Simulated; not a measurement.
# Ba2NbO6Fe, PBE +U: a self-consistent calculation at fixed positions

Program: an electronic-structure code (development build), plane waves with its own PAW datasets. The cell is a known structure type with other elements put in, at an estimated volume. It was generated, and needn't be a real material.

## Input

Lengths are in Å, energies in eV and positions fractional. Keys for the starting density, mixing and convergence are left out.

```yaml
crystal:
  lattice:
    - [0.0, 4.10261503, 4.10261503]
    - [4.10261503, 0.0, 4.10261503]
    - [4.10261503, 4.10261503, 0.0]
  atoms:
    - { symbol: Ba, position: [0.25, 0.25, 0.25] }
    - { symbol: Ba, position: [0.75, 0.75, 0.75] }
    - { symbol: Nb, position: [0.0, 0.0, 0.0] }
    - { symbol: O, position: [0.7682, 0.2318, 0.2318] }
    - { symbol: O, position: [0.2318, 0.7682, 0.2318] }
    - { symbol: O, position: [0.2318, 0.7682, 0.7682] }
    - { symbol: O, position: [0.7682, 0.2318, 0.7682] }
    - { symbol: O, position: [0.2318, 0.2318, 0.7682] }
    - { symbol: O, position: [0.7682, 0.7682, 0.2318] }
    - { symbol: Fe, position: [0.5, 0.5, 0.5] }
kpoints:
  mp_grid: { grid: [4, 4, 4], shift: [0.0, 0.0, 0.0] }
magnetization:
  spin_polarized: true
scf:
  occupations: { method: fermi_dirac }
hamiltonian:
  pseudopotentials: { kind: paw }
  xc: pbe
  hubbard:
    projectors: all-electron-ortho-atomic
    sites:
      - { species: Fe, l: d, u_eff: 4.35 }
      - { species: O, l: p, u_eff: 0.0 }
    v: [{ species: [Fe, O], l: [d, p], v: 0.68, r_cut: 2.641 }]
basis:
  ecutwfc: 420
```

## Result

- Free energy: -24344.1551 eV per cell, -2434.4155 eV per atom (its zero depends on the PAW datasets)
- Energy extrapolated to zero smearing: -24344.1550 eV per cell
- Valence electrons: 85
- k-points at the start of the run: 36 (the crystal's symmetry wasn't imposed)
- Spin: collinear
- Total spin moment of the cell: about 5.0 μB

Electrons near each atom are the smooth valence density's integral over a sphere (radii in Å: Ba 1.40, Nb 1.40, O 0.95, Fe 1.40). The spheres may overlap, only waves up to 11 Å⁻¹ are summed, and the values aren't ionic charges. The spin moments are the program's own, from other spheres that don't overlap.

| Atom | Electrons | Spin moment, μB |
|---|---|---|
| Ba 1 | 7.39 | 0.00 |
| Ba 2 | 7.39 | 0.00 |
| Nb 3 | 12.88 | 0.03 |
| O 4 | 5.73 | 0.11 |
| O 5 | 5.73 | 0.11 |
| O 6 | 5.73 | 0.11 |
| O 7 | 5.73 | 0.11 |
| O 8 | 5.73 | 0.11 |
| O 9 | 5.73 | 0.11 |
| Fe 10 | 14.96 | 3.98 |

Long-wave Fourier components of the smooth valence density, as its integral over the cell times exp(-iG·r), in electrons:

| h k l | d, Å | Re | Im |
|---|---|---|---|
| 0 0 1 | 4.737 | -0.17 | 0.00 |
| 0 1 0 | 4.737 | -0.17 | 0.00 |
| 1 0 0 | 4.737 | -0.17 | 0.00 |
| 1 1 1 | 4.737 | -0.17 | 0.00 |
| 0 1 1 | 4.103 | 21.5 | 0.00 |
| 1 0 1 | 4.103 | 21.5 | 0.00 |
| 1 1 0 | 4.103 | 21.5 | 0.00 |
| 0 1 -1 | 2.901 | 15.4 | 0.00 |
| 1 0 -1 | 2.901 | 15.4 | 0.00 |
| 1 1 2 | 2.901 | 15.4 | 0.00 |
| 1 2 1 | 2.901 | 15.4 | 0.00 |
| 1 -1 0 | 2.901 | 15.4 | 0.00 |
| 2 1 1 | 2.901 | 15.4 | 0.00 |
| 0 1 2 | 2.474 | -5.47 | 0.00 |

This state isn't known to be the ground state.
